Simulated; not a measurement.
# CdRb2Se2O6, PBE: a self-consistent calculation at fixed positions

Program: an electronic-structure code (development build), plane waves with its own PAW datasets. The cell is a slab in vacuum. It was generated, and needn't be a real material.

## Input

Lengths are in Å, energies in eV and positions fractional. Keys for the starting density, mixing and convergence are left out.

```yaml
crystal:
  lattice:
    - [7.64815, 0.0, 0.0]
    - [-2.313498, 5.183241, 0.0]
    - [0.0, 0.0, 21.16304991]
  atoms:
    - { symbol: Cd, position: [0.902685, 0.211566, 0.50391415] }
    - { symbol: Rb, position: [0.357984, 0.922262, 0.45286793] }
    - { symbol: Rb, position: [0.449826, 0.470438, 0.54681929] }
    - { symbol: Se, position: [0.857438, 0.688013, 0.41512887] }
    - { symbol: Se, position: [0.968343, 0.736704, 0.58487113] }
    - { symbol: O, position: [0.737868, 0.849392, 0.44308608] }
    - { symbol: O, position: [0.713425, 0.37373, 0.43962034] }
    - { symbol: O, position: [0.618694, 0.045685, 0.56540464] }
    - { symbol: O, position: [0.097239, 0.587148, 0.5626703] }
    - { symbol: O, position: [0.199843, 0.337396, 0.4362032] }
    - { symbol: O, position: [0.085613, 0.046309, 0.55777467] }
kpoints:
  mp_grid: { grid: [3, 4, 1], shift: [0.0, 0.0, 0.0] }
magnetization:
  spin_polarized: false
scf:
  occupations: { method: fermi_dirac }
hamiltonian:
  pseudopotentials: { kind: paw }
  xc: pbe
basis:
  ecutwfc: 420
efield:
  axis: 3
  dipole_correction: true
```

## Result

- Free energy: -29123.4451 eV per cell, -2647.5859 eV per atom (its zero depends on the PAW datasets)
- Energy extrapolated to zero smearing: -29123.2266 eV per cell
- Valence electrons: 106
- k-points at the start of the run: 7
- Spin: not polarised

Electrons near each atom are the smooth valence density's integral over a sphere (radii in Å: Cd 1.40, Rb 1.40, Se 1.40, O 0.95). The spheres may overlap, only waves up to 11 Å⁻¹ are summed, and the values aren't ionic charges.

| Atom | Electrons |
|---|---|
| Cd 1 | 18.57 |
| Rb 2 | 7.46 |
| Rb 3 | 7.46 |
| Se 4 | 16.07 |
| Se 5 | 16.33 |
| O 6 | 5.73 |
| O 7 | 5.61 |
| O 8 | 5.35 |
| O 9 | 5.77 |
| O 10 | 5.33 |
| O 11 | 5.67 |

Long-wave Fourier components of the smooth valence density, as its integral over the cell times exp(-iG·r), in electrons:

| h k l | d, Å | Re | Im |
|---|---|---|---|
| 0 0 1 | 21.163 | -97.2 | 0.63 |
| 0 0 2 | 10.582 | 73.3 | -1.16 |
| 0 0 3 | 7.054 | -41.0 | 1.51 |
| 1 0 0 | 6.984 | 31.7 | 20.0 |
| 1 0 1 | 6.632 | -22.9 | -14.1 |
| 1 0 -1 | 6.632 | -34.0 | -22.1 |
| 1 0 2 | 5.829 | 10.4 | 5.95 |
| 1 0 -2 | 5.829 | 29.5 | 20.0 |
| 1 -1 0 | 5.330 | 2.13 | -6.36 |
| 0 0 4 | 5.291 | 8.70 | -1.66 |
| 0 1 0 | 5.183 | -0.40 | 6.54 |
| 1 -1 1 | 5.168 | -1.16 | -0.02 |
| 1 -1 -1 | 5.168 | -1.09 | 6.28 |
| 0 1 1 | 5.034 | -0.90 | -0.89 |

This state isn't known to be the ground state.
